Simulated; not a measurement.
# BSiGaCa, PBE with spin-orbit coupling: a self-consistent calculation at fixed positions

Program: an electronic-structure code (development build), plane waves with its own PAW datasets. The cell is a known structure type with other elements put in, then strained and with its atoms displaced. It was generated, and needn't be a real material.

## Input

Lengths are in Å, energies in eV and positions fractional. Keys for the starting density, mixing and convergence are left out.

```yaml
crystal:
  lattice:
    - [4.062178, 0.03617, 0.006366]
    - [-1.999765, 3.433693, 0.007227]
    - [0.007411, 0.013994, 4.643294]
  atoms:
    - { symbol: B, position: [0.666141, 0.334444, 0.909993] }
    - { symbol: Si, position: [0.331601, 0.661211, 0.440742] }
    - { symbol: Ga, position: [0.662353, 0.345299, 0.573095] }
    - { symbol: Ca, position: [0.996805, 0.995477, 0.99488] }
kpoints:
  mp_grid: { grid: [5, 5, 4], shift: [0.0, 0.0, 0.5] }
magnetization:
  noncollinear: true
  spin_orbit: true
scf:
  occupations: { method: fermi_dirac }
hamiltonian:
  pseudopotentials: { kind: paw_fr }
  xc: pbe
basis:
  ecutwfc: 420
```

## Result

- Free energy: -6386.3594 eV per cell, -1596.5899 eV per atom (its zero depends on the PAW datasets)
- Energy extrapolated to zero smearing: -6386.3274 eV per cell
- Valence electrons: 30
- k-points at the start of the run: 50
- Spin: spinor wavefunctions, with every site's spin moment under 0.01 μB

Electrons near each atom are the smooth valence density's integral over a sphere (radii in Å: B 1.15, Si 1.40, Ga 1.40, Ca 1.40). The spheres may overlap, only waves up to 11 Å⁻¹ are summed, and the values aren't ionic charges.

| Atom | Electrons |
|---|---|
| B 1 | 3.34 |
| Si 2 | 3.29 |
| Ga 3 | 13.08 |
| Ca 4 | 8.79 |

Long-wave Fourier components of the smooth valence density, as its integral over the cell times exp(-iG·r), in electrons:

| h k l | d, Å | Re | Im |
|---|---|---|---|
| 0 0 1 | 4.643 | -2.46 | 5.42 |
| 1 0 0 | 3.528 | -0.48 | 8.73 |
| 1 -1 0 | 3.473 | 0.68 | -9.21 |
| 0 1 0 | 3.451 | -0.94 | -8.13 |
| 1 0 1 | 2.817 | 5.05 | -6.99 |
| 1 0 -1 | 2.802 | 13.5 | -2.87 |
| 1 -1 -1 | 2.782 | 3.86 | 7.05 |
| 1 -1 1 | 2.781 | 12.7 | 3.86 |
| 0 1 1 | 2.778 | 13.6 | 2.81 |
| 0 1 -1 | 2.762 | 5.43 | 7.20 |
| 0 0 2 | 2.322 | 9.59 | -4.86 |
| 2 -1 0 | 2.031 | 11.1 | 0.94 |
| 1 1 0 | 2.018 | 11.1 | -0.17 |
| 1 -2 0 | 1.987 | 10.7 | 1.10 |

This state isn't known to be the ground state.
